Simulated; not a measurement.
# GdB2Co2, PBE: a self-consistent calculation at fixed positions

Program: an electronic-structure code (development build), plane waves with its own PAW datasets. The cell matches entry 1510993 of the Crystallography Open Database, at 1.008 times its volume per atom.

## Input

Lengths are in Å, energies in eV and positions fractional. Keys for the starting density, mixing and convergence are left out.

```yaml
crystal:
  lattice:
    - [-1.79147964, 1.79147964, 4.78329576]
    - [1.79147964, -1.79147964, 4.78329576]
    - [1.79147964, 1.79147964, -4.78329576]
  atoms:
    - { symbol: Gd, position: [0.0, 0.0, 0.0] }
    - { symbol: B, position: [0.375, 0.375, 0.0] }
    - { symbol: B, position: [0.625, 0.625, 0.0] }
    - { symbol: Co, position: [0.75, 0.25, 0.5] }
    - { symbol: Co, position: [0.25, 0.75, 0.5] }
kpoints:
  mp_grid: { grid: [5, 5, 7], shift: [0.5, 0.5, 0.5] }
magnetization:
  spin_polarized: true
scf:
  occupations: { method: fermi_dirac }
hamiltonian:
  pseudopotentials: { kind: paw }
  xc: pbe
basis:
  ecutwfc: 420
```

## Result

- Free energy: -19898.5254 eV per cell, -3979.7051 eV per atom (its zero depends on the PAW datasets)
- Energy extrapolated to zero smearing: -19898.4726 eV per cell
- Valence electrons: 58
- k-points at the start of the run: 54
- Spin: collinear
- Total spin moment of the cell: about 7.0 μB

Electrons near each atom are the smooth valence density's integral over a sphere (radii in Å: Gd 1.40, B 1.15, Co 1.39). The spheres may overlap, only waves up to 11 Å⁻¹ are summed, and the values aren't ionic charges. The spin moments are the program's own, from other spheres that don't overlap.

| Atom | Electrons | Spin moment, μB |
|---|---|---|
| Gd 1 | 15.81 | 6.93 |
| B 2 | 2.78 | -0.01 |
| B 3 | 2.78 | -0.01 |
| Co 4 | 17.14 | -0.01 |
| Co 5 | 17.14 | -0.01 |

Long-wave Fourier components of the smooth valence density, as its integral over the cell times exp(-iG·r), in electrons:

| h k l | d, Å | Re | Im |
|---|---|---|---|
| 1 1 -1 | 4.783 | -15.9 | 0.00 |
| 0 1 0 | 3.355 | 9.14 | 0.00 |
| 0 1 -1 | 3.355 | 9.14 | 0.00 |
| 1 0 0 | 3.355 | 9.14 | 0.00 |
| 1 0 -1 | 3.355 | 9.14 | 0.00 |
| 0 0 1 | 2.534 | -12.0 | 0.00 |
| 1 -1 0 | 2.534 | -12.0 | 0.00 |
| 2 2 -2 | 2.392 | 28.3 | 0.00 |
| 1 2 -2 | 2.382 | 9.44 | 0.00 |
| 1 2 -1 | 2.382 | 9.44 | 0.00 |
| 2 1 -2 | 2.382 | 9.44 | 0.00 |
| 2 1 -1 | 2.382 | 9.44 | 0.00 |
| 2 0 -1 | 2.239 | 28.5 | 0.00 |
| 0 2 -1 | 2.239 | 28.5 | 0.00 |

This state isn't known to be the ground state.
